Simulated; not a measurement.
# I8Pd2Li2, a composed functional: a self-consistent calculation at fixed positions

Program: an electronic-structure code (development build), plane waves with its own PAW datasets. The cell is a known structure type with other elements put in, then strained and with its atoms displaced. It was generated, and needn't be a real material.

## Input

Lengths are in Å, energies in eV and positions fractional. Keys for the starting density, mixing and convergence are left out.

```yaml
crystal:
  lattice:
    - [10.977277, 0.001014, 5.795684]
    - [-0.001528, 4.163386, 0.003606]
    - [-3.576754, 0.006338, 5.808589]
  atoms:
    - { symbol: I, position: [0.128213, 0.976387, 0.328899] }
    - { symbol: I, position: [0.371083, 0.495506, 0.155627] }
    - { symbol: I, position: [0.872827, 0.0403, 0.679365] }
    - { symbol: I, position: [0.614139, 0.50024, 0.859391] }
    - { symbol: Pd, position: [0.998728, 0.981851, 0.971442] }
    - { symbol: Pd, position: [0.498043, 0.496075, 0.510089] }
    - { symbol: I, position: [0.141092, 0.340792, 0.843864] }
    - { symbol: I, position: [0.353093, 0.849, 0.640449] }
    - { symbol: I, position: [0.849411, 0.714352, 0.12254] }
    - { symbol: I, position: [0.636946, 0.158995, 0.376443] }
    - { symbol: Li, position: [0.9878, 0.503691, 0.511318] }
    - { symbol: Li, position: [0.487082, 0.991158, 0.023936] }
kpoints:
  mp_grid: { grid: [2, 4, 3], shift: [0.0, 0.0, 0.0] }
magnetization:
  spin_polarized: false
scf:
  occupations: { method: fermi_dirac }
  lower_state_search: "off"
hamiltonian:
  pseudopotentials: { kind: paw }
  xc: { exchange: { rpbe: 0.2, slater: 0.8 }, correlation: pbe }
basis:
  ecutwfc: 420
```

## Result

- Free energy: -72790.3253 eV per cell, -6065.8604 eV per atom (its zero depends on the PAW datasets)
- Energy extrapolated to zero smearing: -72790.1654 eV per cell
- Valence electrons: 178
- k-points at the start of the run: 14
- Spin: not polarised

Electrons near each atom are the smooth valence density's integral over a sphere (radii in Å: I 1.40, Pd 1.40, Li 1.40). The spheres may overlap, only waves up to 11 Å⁻¹ are summed, and the values aren't ionic charges.

| Atom | Electrons |
|---|---|
| I 1 | 14.99 |
| I 2 | 15.03 |
| I 3 | 15.13 |
| I 4 | 15.01 |
| Pd 5 | 17.48 |
| Pd 6 | 17.33 |
| I 7 | 15.05 |
| I 8 | 15.03 |
| I 9 | 15.08 |
| I 10 | 15.08 |
| Li 11 | 2.56 |
| Li 12 | 2.68 |

Long-wave Fourier components of the smooth valence density, as its integral over the cell times exp(-iG·r), in electrons:

| h k l | d, Å | Re | Im |
|---|---|---|---|
| 1 0 0 | 12.386 | -1.50 | -1.32 |
| 0 0 1 | 6.807 | 3.00 | 6.35 |
| 2 0 0 | 6.193 | 23.5 | 0.70 |
| 1 0 -1 | 6.139 | 29.3 | -1.77 |
| 1 0 1 | 5.805 | 27.6 | 6.41 |
| 2 0 -1 | 4.739 | 2.22 | -2.14 |
| 2 0 1 | 4.437 | -1.77 | 7.34 |
| 0 1 0 | 4.163 | 3.96 | 1.09 |
| 3 0 0 | 4.129 | -3.04 | 2.29 |
| 1 1 0 | 3.947 | 44.5 | 5.15 |
| 1 -1 0 | 3.946 | 41.9 | 0.46 |
| 3 0 -1 | 3.638 | 24.6 | -0.34 |
| 0 1 1 | 3.555 | -2.76 | 4.88 |
| 0 1 -1 | 3.549 | -13.6 | 6.52 |

This state isn't known to be the ground state.
